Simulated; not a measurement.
# Na5ReO6, a composed functional: a self-consistent calculation at fixed positions

Program: an electronic-structure code (development build), plane waves with its own PAW datasets. The cell is disordered. It was generated, and needn't be a real material.

## Input

Lengths are in Å, energies in eV and positions fractional. Keys for the starting density, mixing and convergence are left out.

```yaml
crystal:
  lattice:
    - [6.143036, 0.777514, -0.074654]
    - [-0.164849, 4.041955, -0.083698]
    - [-1.92124, -0.379122, 5.339255]
  atoms:
    - { symbol: Na, position: [0.612462, 0.456891, 0.943403] }
    - { symbol: Na, position: [0.548863, 0.979388, 0.265989] }
    - { symbol: Na, position: [0.230648, 0.45629, 0.302376] }
    - { symbol: Na, position: [0.939574, 0.812086, 0.654804] }
    - { symbol: Na, position: [0.350012, 0.974299, 0.641081] }
    - { symbol: Re, position: [0.946773, 0.9814, 0.205435] }
    - { symbol: O, position: [0.982608, 0.224248, 0.920569] }
    - { symbol: O, position: [0.852459, 0.330272, 0.434402] }
    - { symbol: O, position: [0.075265, 0.311349, 0.715132] }
    - { symbol: O, position: [0.284575, 0.222247, 0.954587] }
    - { symbol: O, position: [0.708284, 0.928884, 0.853677] }
    - { symbol: O, position: [0.285852, 0.778935, 0.947001] }
kpoints:
  mp_grid: { grid: [3, 5, 4], shift: [0.0, 0.5, 0.0] }
magnetization:
  spin_polarized: false
scf:
  occupations: { method: fermi_dirac }
  lower_state_search: "off"
hamiltonian:
  pseudopotentials: { kind: paw }
  xc: { exchange: { pbe: 0.51, b88: 0.49 }, correlation: pbe }
basis:
  ecutwfc: 420
```

## Result

- Free energy: -21712.3465 eV per cell, -1809.3622 eV per atom (its zero depends on the PAW datasets)
- Energy extrapolated to zero smearing: -21712.2267 eV per cell
- Valence electrons: 96
- k-points at the start of the run: 31
- Spin: not polarised

Electrons near each atom are the smooth valence density's integral over a sphere (radii in Å: Na 1.40, Re 1.40, O 0.95). The spheres may overlap, only waves up to 11 Å⁻¹ are summed, and the values aren't ionic charges.

| Atom | Electrons |
|---|---|
| Na 1 | 8.69 |
| Na 2 | 8.71 |
| Na 3 | 8.73 |
| Na 4 | 9.05 |
| Na 5 | 8.92 |
| Re 6 | 13.82 |
| O 7 | 5.68 |
| O 8 | 5.61 |
| O 9 | 5.70 |
| O 10 | 5.62 |
| O 11 | 5.67 |
| O 12 | 5.52 |

Long-wave Fourier components of the smooth valence density, as the integral over the cell of the density times exp(-iG·r), in electrons:

| h k l | d, Å | Re | Im |
|---|---|---|---|
| 1 0 0 | 5.778 | 11.7 | -2.62 |
| 0 0 1 | 5.312 | 10.5 | 1.82 |
| 1 0 -1 | 4.849 | -8.02 | 0.56 |
| 0 1 0 | 4.027 | 16.6 | -5.29 |
| 1 1 0 | 3.408 | -1.70 | -0.43 |
| 1 0 1 | 3.366 | -4.39 | 1.94 |
| 0 1 -1 | 3.281 | 1.73 | -2.95 |
| 1 1 -1 | 3.253 | -2.48 | 1.80 |
| 1 -1 0 | 3.209 | 3.35 | 8.72 |
| 0 1 1 | 3.142 | -3.75 | -3.56 |
| 2 0 -1 | 3.021 | -0.97 | -7.23 |
| 1 -1 -1 | 2.963 | -0.48 | 0.97 |
| 2 0 0 | 2.889 | 2.47 | 6.86 |
| 1 0 -2 | 2.817 | -2.80 | 9.02 |

This state isn't known to be the ground state.
